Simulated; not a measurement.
# Bi2Os2O10P2, r2SCAN: a self-consistent calculation at fixed positions

Program: an electronic-structure code (development build), plane waves with its own PAW datasets. The cell is a known structure type with other elements put in, at an estimated volume. It was generated, and needn't be a real material.

## Input

Lengths are in Å, energies in eV and positions fractional. Keys for the starting density, mixing and convergence are left out.

```yaml
crystal:
  lattice:
    - [3.861036, 5.551937, 0.0]
    - [-3.662493, 5.551937, 0.0]
    - [-1.852592, -0.546713, 4.865146]
  atoms:
    - { symbol: Bi, position: [0.9552, 0.275, 0.8972] }
    - { symbol: Bi, position: [0.0448, 0.725, 0.1028] }
    - { symbol: Os, position: [0.725, 0.1388, 0.323] }
    - { symbol: Os, position: [0.275, 0.8612, 0.677] }
    - { symbol: O, position: [0.926, 0.003, 0.7331] }
    - { symbol: O, position: [0.074, 0.997, 0.2669] }
    - { symbol: P, position: [0.3761, 0.3219, 0.6492] }
    - { symbol: P, position: [0.6239, 0.6781, 0.3508] }
    - { symbol: O, position: [0.236, 0.555, 0.614] }
    - { symbol: O, position: [0.764, 0.445, 0.386] }
    - { symbol: O, position: [0.2954, 0.1625, 0.757] }
    - { symbol: O, position: [0.7046, 0.8375, 0.243] }
    - { symbol: O, position: [0.458, 0.25, 0.399] }
    - { symbol: O, position: [0.542, 0.75, 0.601] }
    - { symbol: O, position: [0.5919, 0.2893, 0.9002] }
    - { symbol: O, position: [0.4081, 0.7107, 0.0998] }
kpoints:
  mp_grid: { grid: [3, 3, 4], shift: [0.0, 0.0, 0.5] }
magnetization:
  spin_polarized: false
scf:
  occupations: { method: fermi_dirac, width: 0.0524 }
  lower_state_search: "off"
hamiltonian:
  pseudopotentials: { kind: paw }
  xc: r2scan
basis:
  ecutwfc: 500
```

## Result

- Free energy: -54813.6881 eV per cell, -3425.8555 eV per atom (its zero depends on the PAW datasets)
- Energy extrapolated to zero smearing: -54813.6794 eV per cell
- Valence electrons: 132
- k-points at the start of the run: 18
- Spin: not polarised

Electrons near each atom are the smooth valence density's integral over a sphere (radii in Å: Bi 1.40, Os 1.40, O 0.95, P 1.39). The spheres may overlap, only waves up to 11 Å⁻¹ are summed, and the values aren't ionic charges.

| Atom | Electrons |
|---|---|
| Bi 1 | 12.68 |
| Bi 2 | 12.68 |
| Os 3 | 15.16 |
| Os 4 | 15.16 |
| O 5 | 5.74 |
| O 6 | 5.74 |
| P 7 | 9.99 |
| P 8 | 9.99 |
| O 9 | 6.03 |
| O 10 | 6.03 |
| O 11 | 5.98 |
| O 12 | 5.98 |
| O 13 | 5.95 |
| O 14 | 5.95 |
| O 15 | 5.92 |
| O 16 | 5.92 |

Long-wave Fourier components of the smooth valence density, as its integral over the cell times exp(-iG·r), in electrons:

| h k l | d, Å | Re | Im |
|---|---|---|---|
| 0 1 0 | 5.995 | 14.4 | 0.00 |
| 1 0 0 | 5.871 | 1.53 | 0.00 |
| 1 1 0 | 5.517 | 25.5 | 0.00 |
| 0 0 1 | 4.865 | -5.66 | 0.00 |
| 1 0 -1 | 4.642 | -8.86 | 0.00 |
| 0 1 1 | 4.322 | 2.96 | 0.00 |
| 1 1 -1 | 3.870 | -15.5 | 0.00 |
| 1 -1 0 | 3.517 | -11.3 | 0.00 |
| 1 -1 -1 | 3.499 | -0.39 | 0.00 |
| 1 1 1 | 3.462 | 16.6 | 0.00 |
| 0 1 -1 | 3.398 | -8.30 | 0.00 |
| 1 2 0 | 3.291 | 16.4 | 0.00 |
| 2 1 0 | 3.229 | 3.89 | 0.00 |
| 1 0 1 | 3.225 | 37.7 | 0.00 |

This state isn't known to be the ground state.
